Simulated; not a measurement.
# Hf3O6ZrP, PBE: a self-consistent calculation at fixed positions

Program: an electronic-structure code (development build), plane waves with its own PAW datasets. The cell is a stack of two films. It was generated, and needn't be a real material.

## Input

Lengths are in Å, energies in eV and positions fractional. Keys for the starting density, mixing and convergence are left out.

```yaml
crystal:
  lattice:
    - [3.60809, 0.014214, 0.004482]
    - [1.791735, -3.114046, -0.005239]
    - [0.015313, 0.029509, 12.358287]
  atoms:
    - { symbol: Hf, position: [0.096935, 0.059202, 0.116239] }
    - { symbol: Hf, position: [0.40956, 0.361413, 0.340328] }
    - { symbol: Hf, position: [0.849531, 0.656139, 0.583455] }
    - { symbol: O, position: [0.453565, 0.345165, 0.186153] }
    - { symbol: O, position: [0.773266, 0.688712, 0.399419] }
    - { symbol: O, position: [0.078574, 0.058677, 0.635669] }
    - { symbol: O, position: [0.750379, 0.718187, 0.046319] }
    - { symbol: O, position: [0.138033, 0.017635, 0.284289] }
    - { symbol: O, position: [0.41863, 0.368239, 0.516295] }
    - { symbol: Zr, position: [0.017611, 0.320076, 0.790427] }
    - { symbol: P, position: [0.745734, 0.944076, 0.906937] }
kpoints:
  mp_grid: { grid: [6, 6, 2], shift: [0.0, 0.5, 0.0] }
magnetization:
  spin_polarized: false
scf:
  occupations: { method: fermi_dirac }
  lower_state_search: "off"
hamiltonian:
  pseudopotentials: { kind: paw }
  xc: pbe
basis:
  ecutwfc: 420
```

## Result

- Free energy: -55519.9934 eV per cell, -5047.2721 eV per atom (its zero depends on the PAW datasets)
- Energy extrapolated to zero smearing: -55519.9349 eV per cell
- Valence electrons: 131
- k-points at the start of the run: 36
- Spin: not polarised

Electrons near each atom are the smooth valence density's integral over a sphere (radii in Å: Hf 1.40, O 0.95, Zr 1.40, P 1.39). The spheres may overlap, only waves up to 11 Å⁻¹ are summed, and the values aren't ionic charges.

| Atom | Electrons |
|---|---|
| Hf 1 | 24.02 |
| Hf 2 | 24.53 |
| Hf 3 | 24.40 |
| O 4 | 5.89 |
| O 5 | 5.79 |
| O 6 | 5.85 |
| O 7 | 5.75 |
| O 8 | 5.87 |
| O 9 | 5.83 |
| Zr 10 | 10.37 |
| P 11 | 4.96 |

Long-wave Fourier components of the smooth valence density, as its integral over the cell times exp(-iG·r), in electrons:

| h k l | d, Å | Re | Im |
|---|---|---|---|
| 0 0 1 | 12.358 | -17.6 | -23.1 |
| 0 0 2 | 6.179 | -0.70 | -19.5 |
| 0 0 3 | 4.119 | 4.85 | -0.07 |
| 1 0 0 | 3.134 | 15.4 | -4.19 |
| 0 1 0 | 3.121 | -5.19 | -10.9 |
| 1 1 0 | 3.113 | -10.5 | -0.36 |
| 0 0 4 | 3.090 | -35.1 | -37.6 |
| 1 0 1 | 3.042 | -11.3 | 8.40 |
| 1 0 -1 | 3.035 | 30.6 | -26.0 |
| 0 1 -1 | 3.030 | 42.7 | -1.48 |
| 0 1 1 | 3.023 | 9.62 | -12.8 |
| 1 1 -1 | 3.019 | 6.05 | -2.09 |
| 1 1 1 | 3.019 | 26.3 | -38.2 |
| 1 0 2 | 2.800 | 9.34 | -12.8 |

This state isn't known to be the ground state.
